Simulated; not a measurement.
# Se4Cd4, a composed functional: a self-consistent calculation at fixed positions

Program: an electronic-structure code (development build), plane waves with its own PAW datasets. The cell is a slab in vacuum. It was generated, and needn't be a real material.

## Input

Lengths are in Å, energies in eV and positions fractional. Keys for the starting density, mixing and convergence are left out.

```yaml
crystal:
  lattice:
    - [3.699689, 0.0, 0.0]
    - [0.009934, -3.750327, 0.0]
    - [0.0, 0.0, 29.77978974]
  atoms:
    - { symbol: Se, position: [0.017236, 0.000414, 0.35246676] }
    - { symbol: Se, position: [0.996285, 0.942541, 0.47647291] }
    - { symbol: Se, position: [0.992724, 0.939905, 0.59318389] }
    - { symbol: Se, position: [0.999231, 0.956062, 0.71457152] }
    - { symbol: Cd, position: [0.418205, 0.5484, 0.28542848] }
    - { symbol: Cd, position: [0.408334, 0.51586, 0.42055999] }
    - { symbol: Cd, position: [0.447227, 0.380075, 0.53375793] }
    - { symbol: Cd, position: [0.350464, 0.486131, 0.66527291] }
kpoints:
  mp_grid: { grid: [5, 5, 1], shift: [0.5, 0.0, 0.0] }
magnetization:
  spin_polarized: false
scf:
  occupations: { method: fermi_dirac }
  lower_state_search: "off"
hamiltonian:
  pseudopotentials: { kind: paw }
  xc: { exchange: r2scan, correlation: pbesol }
efield:
  axis: 3
  dipole_correction: true
basis:
  ecutwfc: 500
```

## Result

- Free energy: -55043.1891 eV per cell, -6880.3986 eV per atom (its zero depends on the PAW datasets)
- Energy extrapolated to zero smearing: -55043.0766 eV per cell
- Valence electrons: 144
- k-points at the start of the run: 13
- Spin: not polarised

Electrons near each atom are the smooth valence density's integral over a sphere (radii in Å: Se 1.40, Cd 1.40). The spheres may overlap, only waves up to 11 Å⁻¹ are summed, and the values aren't ionic charges.

| Atom | Electrons |
|---|---|
| Se 1 | 14.84 |
| Se 2 | 14.99 |
| Se 3 | 14.88 |
| Se 4 | 14.84 |
| Cd 5 | 18.46 |
| Cd 6 | 18.44 |
| Cd 7 | 18.43 |
| Cd 8 | 18.48 |

Long-wave Fourier components of the smooth valence density, as its integral over the cell times exp(-iG·r), in electrons:

| h k l | d, Å | Re | Im |
|---|---|---|---|
| 0 0 1 | 29.780 | -93.5 | 1.66 |
| 0 0 2 | 14.890 | 3.85 | -1.81 |
| 0 0 3 | 9.927 | 27.0 | -1.19 |
| 0 0 4 | 7.445 | 5.18 | 5.37 |
| 0 0 5 | 5.956 | -26.9 | -4.66 |
| 0 0 6 | 4.963 | 4.21 | -3.06 |
| 0 0 7 | 4.254 | 22.0 | 10.3 |
| 0 1 0 | 3.750 | -8.38 | 6.66 |
| 0 0 8 | 3.723 | -14.8 | -7.87 |
| 0 1 1 | 3.721 | 7.07 | 12.0 |
| 0 1 -1 | 3.721 | 0.50 | -12.7 |
| 1 0 0 | 3.700 | 0.12 | -33.3 |
| 1 0 1 | 3.671 | -0.99 | 35.3 |
| 1 0 -1 | 3.671 | 1.00 | 4.56 |

This state isn't known to be the ground state.
